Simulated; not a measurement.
# Sr2Mo2O8, r2SCAN with spin-orbit coupling: a self-consistent calculation at fixed positions

Program: an electronic-structure code (development build), plane waves with its own PAW datasets. The cell matches entry 2300460 of the Crystallography Open Database, at 0.985 times its volume per atom.

## Input

Lengths are in Å, energies in eV and positions fractional. Keys for the starting density, mixing and convergence are left out.

```yaml
crystal:
  lattice:
    - [0.0, 5.374781, 0.0]
    - [5.374781, 0.0, 0.0]
    - [2.68739, 2.68739, -5.989514]
  atoms:
    - { symbol: Sr, position: [0.875, 0.625, 0.75] }
    - { symbol: Sr, position: [0.125, 0.375, 0.25] }
    - { symbol: Mo, position: [0.375, 0.125, 0.75] }
    - { symbol: Mo, position: [0.625, 0.875, 0.25] }
    - { symbol: O, position: [0.15989, 0.2781, 0.9074] }
    - { symbol: O, position: [0.7781, 0.93271, 0.4074] }
    - { symbol: O, position: [0.43271, 0.8145, 0.9074] }
    - { symbol: O, position: [0.3145, 0.65989, 0.4074] }
    - { symbol: O, position: [0.84011, 0.7219, 0.0926] }
    - { symbol: O, position: [0.2219, 0.06729, 0.5926] }
    - { symbol: O, position: [0.56729, 0.1855, 0.0926] }
    - { symbol: O, position: [0.6855, 0.34011, 0.5926] }
kpoints:
  mp_grid: { grid: [4, 4, 3], shift: [0.5, 0.5, 0.5] }
magnetization:
  noncollinear: true
  spin_orbit: true
scf:
  occupations: { method: fermi_dirac }
hamiltonian:
  pseudopotentials: { kind: paw_fr }
  xc: r2scan
basis:
  ecutwfc: 500
```

## Result

- Free energy: -21585.6923 eV per cell, -1798.8077 eV per atom (its zero depends on the PAW datasets)
- Energy extrapolated to zero smearing: -21585.6923 eV per cell
- Valence electrons: 96
- k-points at the start of the run: 24
- Spin: spinor wavefunctions, with every site's spin moment under 0.01 μB

Electrons near each atom are the smooth valence density's integral over a sphere (radii in Å: Sr 1.40, Mo 1.40, O 0.95). The spheres may overlap, only waves up to 11 Å⁻¹ are summed, and the values aren't ionic charges.

| Atom | Electrons |
|---|---|
| Sr 1 | 8.01 |
| Sr 2 | 8.01 |
| Mo 3 | 14.94 |
| Mo 4 | 14.94 |
| O 5 | 5.84 |
| O 6 | 5.84 |
| O 7 | 5.84 |
| O 8 | 5.84 |
| O 9 | 5.84 |
| O 10 | 5.84 |
| O 11 | 5.84 |
| O 12 | 5.84 |

Long-wave Fourier components of the smooth valence density, as its integral over the cell times exp(-iG·r), in electrons:

| h k l | d, Å | Re | Im |
|---|---|---|---|
| 0 1 0 | 4.904 | 11.5 | 0.00 |
| 0 1 1 | 4.904 | 11.5 | 0.00 |
| 1 0 0 | 4.904 | -11.5 | 0.00 |
| 1 0 1 | 4.904 | 11.5 | 0.00 |
| 1 1 2 | 3.209 | 27.5 | 0.00 |
| 1 -1 1 | 3.209 | 27.5 | 0.00 |
| 1 -1 -1 | 3.209 | -27.5 | 0.00 |
| 1 1 0 | 3.209 | -27.5 | 0.00 |
| 0 1 2 | 3.205 | -12.3 | 0.00 |
| 1 0 2 | 3.205 | 12.3 | 0.00 |
| 0 1 -1 | 3.205 | -12.3 | 0.00 |
| 1 0 -1 | 3.205 | -12.3 | 0.00 |
| 0 0 2 | 2.995 | -9.98 | 0.00 |
| 0 2 1 | 2.687 | 2.79 | 0.00 |

This state isn't known to be the ground state.
